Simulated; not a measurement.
# Bi3TlO8, r2SCAN: a self-consistent calculation at fixed positions

Program: an electronic-structure code (development build), plane waves with its own PAW datasets. The cell is a crystal's, with a point defect. It was generated, and needn't be a real material.

## Input

Lengths are in Å, energies in eV and positions fractional. Keys for the starting density, mixing and convergence are left out.

```yaml
crystal:
  lattice:
    - [0.016644, 5.109299, -0.004541]
    - [6.063271, -2.534541, 0.004582]
    - [1.672504, 0.010247, -5.265951]
  atoms:
    - { symbol: Bi, position: [0.538667, 0.505405, 0.970548] }
    - { symbol: Tl, position: [0.00316, 0.508488, 0.52034] }
    - { symbol: Bi, position: [0.229372, 0.992525, 0.763957] }
    - { symbol: Bi, position: [0.726855, 0.011066, 0.255705] }
    - { symbol: O, position: [0.251539, 0.360767, 0.342458] }
    - { symbol: O, position: [0.871542, 0.65757, 0.15269] }
    - { symbol: O, position: [0.785202, 0.65918, 0.669105] }
    - { symbol: O, position: [0.145556, 0.36601, 0.844184] }
    - { symbol: O, position: [0.520135, 0.188141, 0.053462] }
    - { symbol: O, position: [0.299422, 0.825629, 0.484935] }
    - { symbol: O, position: [0.492022, 0.783606, 0.979374] }
    - { symbol: O, position: [0.658183, 0.196162, 0.52543] }
kpoints:
  mp_grid: { grid: [4, 3, 4], shift: [0.0, 0.0, 0.5] }
magnetization:
  spin_polarized: false
scf:
  occupations: { method: fermi_dirac }
  lower_state_search: "off"
hamiltonian:
  pseudopotentials: { kind: paw }
  xc: r2scan
basis:
  ecutwfc: 500
```

## Result

- Free energy: -53226.5100 eV per cell, -4435.5425 eV per atom (its zero depends on the PAW datasets)
- Energy extrapolated to zero smearing: -53226.3763 eV per cell
- Valence electrons: 106
- k-points at the start of the run: 24
- Spin: not polarised

Electrons near each atom are the smooth valence density's integral over a sphere (radii in Å: Bi 1.40, Tl 1.40, O 0.95). The spheres may overlap, only waves up to 11 Å⁻¹ are summed, and the values aren't ionic charges.

| Atom | Electrons |
|---|---|
| Bi 1 | 13.67 |
| Tl 2 | 11.70 |
| Bi 3 | 12.55 |
| Bi 4 | 12.77 |
| O 5 | 5.51 |
| O 6 | 5.64 |
| O 7 | 5.85 |
| O 8 | 5.68 |
| O 9 | 5.85 |
| O 10 | 5.72 |
| O 11 | 5.73 |
| O 12 | 5.63 |

Long-wave Fourier components of the smooth valence density, as its integral over the cell times exp(-iG·r), in electrons:

| h k l | d, Å | Re | Im |
|---|---|---|---|
| 0 1 0 | 5.787 | -4.21 | 1.64 |
| 0 0 1 | 5.267 | 2.20 | 2.83 |
| 1 0 0 | 4.684 | -8.31 | 1.69 |
| 1 -1 0 | 4.664 | -4.69 | -4.74 |
| 0 1 1 | 4.659 | -5.05 | -2.78 |
| 1 0 1 | 3.738 | -4.07 | 5.71 |
| 1 -1 -1 | 3.721 | 6.12 | -3.55 |
| 0 1 -1 | 3.415 | 0.54 | 4.23 |
| 1 0 -1 | 3.303 | -31.1 | -0.90 |
| 1 -1 1 | 3.300 | 32.0 | 3.03 |
| 1 1 0 | 3.087 | -11.3 | 1.31 |
| 1 -2 0 | 3.071 | -16.1 | -1.57 |
| 1 1 1 | 3.001 | 26.5 | -2.46 |
| 1 -2 -1 | 2.982 | -23.5 | -2.83 |

This state isn't known to be the ground state.
